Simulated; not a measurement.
# Al2Y3Ge2Ni, PBE: a self-consistent calculation at fixed positions

Program: an electronic-structure code (development build), plane waves with its own PAW datasets. The cell is a crystal's, with a point defect. It was generated, and needn't be a real material.

## Input

Lengths are in Å, energies in eV and positions fractional. Keys for the starting density, mixing and convergence are left out.

```yaml
crystal:
  lattice:
    - [3.523744, 5.907538, 0.086317]
    - [-3.326374, 5.793586, 0.24759]
    - [-0.096477, 0.115326, 3.996488]
  atoms:
    - { symbol: Al, position: [0.211283, 0.763282, 0.510533] }
    - { symbol: Al, position: [0.756567, 0.993985, 0.535561] }
    - { symbol: "Y", position: [0.598152, 0.404336, 0.992201] }
    - { symbol: "Y", position: [0.425995, 0.982233, 0.995302] }
    - { symbol: "Y", position: [0.002033, 0.609598, 0.013203] }
    - { symbol: Ge, position: [0.329699, 0.343817, 0.516659] }
    - { symbol: Ge, position: [0.66871, 0.665538, 0.504493] }
    - { symbol: Ni, position: [0.999117, 0.999537, 0.004156] }
kpoints:
  mp_grid: { grid: [3, 3, 5], shift: [0.0, 0.0, 0.5] }
magnetization:
  spin_polarized: false
scf:
  occupations: { method: fermi_dirac }
  lower_state_search: "off"
hamiltonian:
  pseudopotentials: { kind: paw }
  xc: pbe
basis:
  ecutwfc: 420
```

## Result

- Free energy: -27054.5422 eV per cell, -3381.8178 eV per atom (its zero depends on the PAW datasets)
- Energy extrapolated to zero smearing: -27054.4698 eV per cell
- Valence electrons: 85
- k-points at the start of the run: 23
- Spin: not polarised

Electrons near each atom are the smooth valence density's integral over a sphere (radii in Å: Al 1.40, Y 1.40, Ge 1.40, Ni 1.38). The spheres may overlap, only waves up to 11 Å⁻¹ are summed, and the values aren't ionic charges.

| Atom | Electrons |
|---|---|
| Al 1 | 2.29 |
| Al 2 | 2.32 |
| Y 3 | 9.03 |
| Y 4 | 9.03 |
| Y 5 | 9.09 |
| Ge 6 | 13.22 |
| Ge 7 | 13.25 |
| Ni 8 | 17.68 |

Long-wave Fourier components of the smooth valence density, as its integral over the cell times exp(-iG·r), in electrons:

| h k l | d, Å | Re | Im |
|---|---|---|---|
| 1 0 0 | 5.997 | -1.19 | 1.13 |
| 1 1 0 | 5.841 | 1.22 | 3.51 |
| 0 1 0 | 5.814 | 0.22 | 4.10 |
| 0 0 1 | 3.988 | 11.3 | 1.45 |
| 2 1 0 | 3.437 | 28.6 | 11.9 |
| 1 -1 0 | 3.421 | 26.4 | -10.2 |
| 0 1 1 | 3.403 | 22.1 | -0.57 |
| 1 1 1 | 3.387 | 19.6 | -0.80 |
| 1 0 -1 | 3.341 | 19.3 | 2.69 |
| 1 2 0 | 3.333 | 26.4 | -12.2 |
| 1 0 1 | 3.301 | 20.1 | -1.14 |
| 1 1 -1 | 3.207 | 20.2 | 0.29 |
| 0 1 -1 | 3.185 | 19.6 | 0.87 |
| 2 0 0 | 2.998 | 12.5 | -1.09 |

This state isn't known to be the ground state.
